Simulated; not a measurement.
# Br8HgCd3, revPBE: a self-consistent calculation at fixed positions

Program: an electronic-structure code (development build), plane waves with its own PAW datasets. The cell is a crystal's, with a point defect. It was generated, and needn't be a real material.

## Input

Lengths are in Å, energies in eV and positions fractional. Keys for the starting density, mixing and convergence are left out.

```yaml
crystal:
  lattice:
    - [6.151733, 3.182975, 0.139152]
    - [-2.253038, 3.533646, -0.067869]
    - [0.326273, -0.058649, 12.311902]
  atoms:
    - { symbol: Br, position: [0.140305, 0.535464, 0.98642] }
    - { symbol: Br, position: [0.677776, 0.037505, 0.013487] }
    - { symbol: Br, position: [0.377437, 0.949325, 0.506271] }
    - { symbol: Br, position: [0.817579, 0.467892, 0.4994] }
    - { symbol: Hg, position: [0.109723, 0.540082, 0.388557] }
    - { symbol: Cd, position: [0.724174, 0.96709, 0.373123] }
    - { symbol: Cd, position: [0.368991, 0.958843, 0.874874] }
    - { symbol: Cd, position: [0.802993, 0.491684, 0.857247] }
    - { symbol: Br, position: [0.964615, 0.934525, 0.249459] }
    - { symbol: Br, position: [0.49849, 0.515544, 0.24775] }
    - { symbol: Br, position: [0.019695, 0.964881, 0.74208] }
    - { symbol: Br, position: [0.517546, 0.466274, 0.742634] }
kpoints:
  mp_grid: { grid: [3, 4, 2], shift: [0.5, 0.0, 0.0] }
magnetization:
  spin_polarized: false
scf:
  occupations: { method: gaussian, width: 0.0486 }
  lower_state_search: "off"
hamiltonian:
  pseudopotentials: { kind: paw }
  xc: revpbe
basis:
  ecutwfc: 420
```

## Result

- Free energy: -60912.3640 eV per cell, -5076.0303 eV per atom (its zero depends on the PAW datasets)
- Energy extrapolated to zero smearing: -60912.3640 eV per cell
- Valence electrons: 136
- k-points at the start of the run: 14
- Spin: not polarised

Electrons near each atom are the smooth valence density's integral over a sphere (radii in Å: Br 1.40, Hg 1.40, Cd 1.40). The spheres may overlap, only waves up to 11 Å⁻¹ are summed, and the values aren't ionic charges.

| Atom | Electrons |
|---|---|
| Br 1 | 6.07 |
| Br 2 | 6.04 |
| Br 3 | 6.04 |
| Br 4 | 6.23 |
| Hg 5 | 18.52 |
| Cd 6 | 18.90 |
| Cd 7 | 18.53 |
| Cd 8 | 18.61 |
| Br 9 | 6.31 |
| Br 10 | 6.03 |
| Br 11 | 6.07 |
| Br 12 | 6.14 |

Long-wave Fourier components of the smooth valence density, as its integral over the cell times exp(-iG·r), in electrons:

| h k l | d, Å | Re | Im |
|---|---|---|---|
| 0 0 1 | 12.300 | -3.04 | 2.73 |
| 1 0 0 | 6.894 | 3.63 | 13.4 |
| 0 0 2 | 6.150 | -1.56 | 68.5 |
| 1 0 1 | 6.115 | -6.67 | -12.8 |
| 1 0 -1 | 5.918 | -14.0 | 6.99 |
| 1 0 2 | 4.680 | -7.82 | -0.11 |
| 1 0 -2 | 4.504 | 8.85 | -9.66 |
| 0 1 0 | 4.172 | -0.28 | 13.1 |
| 0 0 3 | 4.100 | -5.30 | -5.27 |
| 0 1 -1 | 3.989 | -3.01 | -0.16 |
| 0 1 1 | 3.914 | 5.61 | -6.44 |
| 1 -1 0 | 3.719 | -27.1 | -3.19 |
| 1 -1 1 | 3.608 | 30.1 | -25.2 |
| 1 0 3 | 3.585 | 13.6 | -11.2 |

This state isn't known to be the ground state.
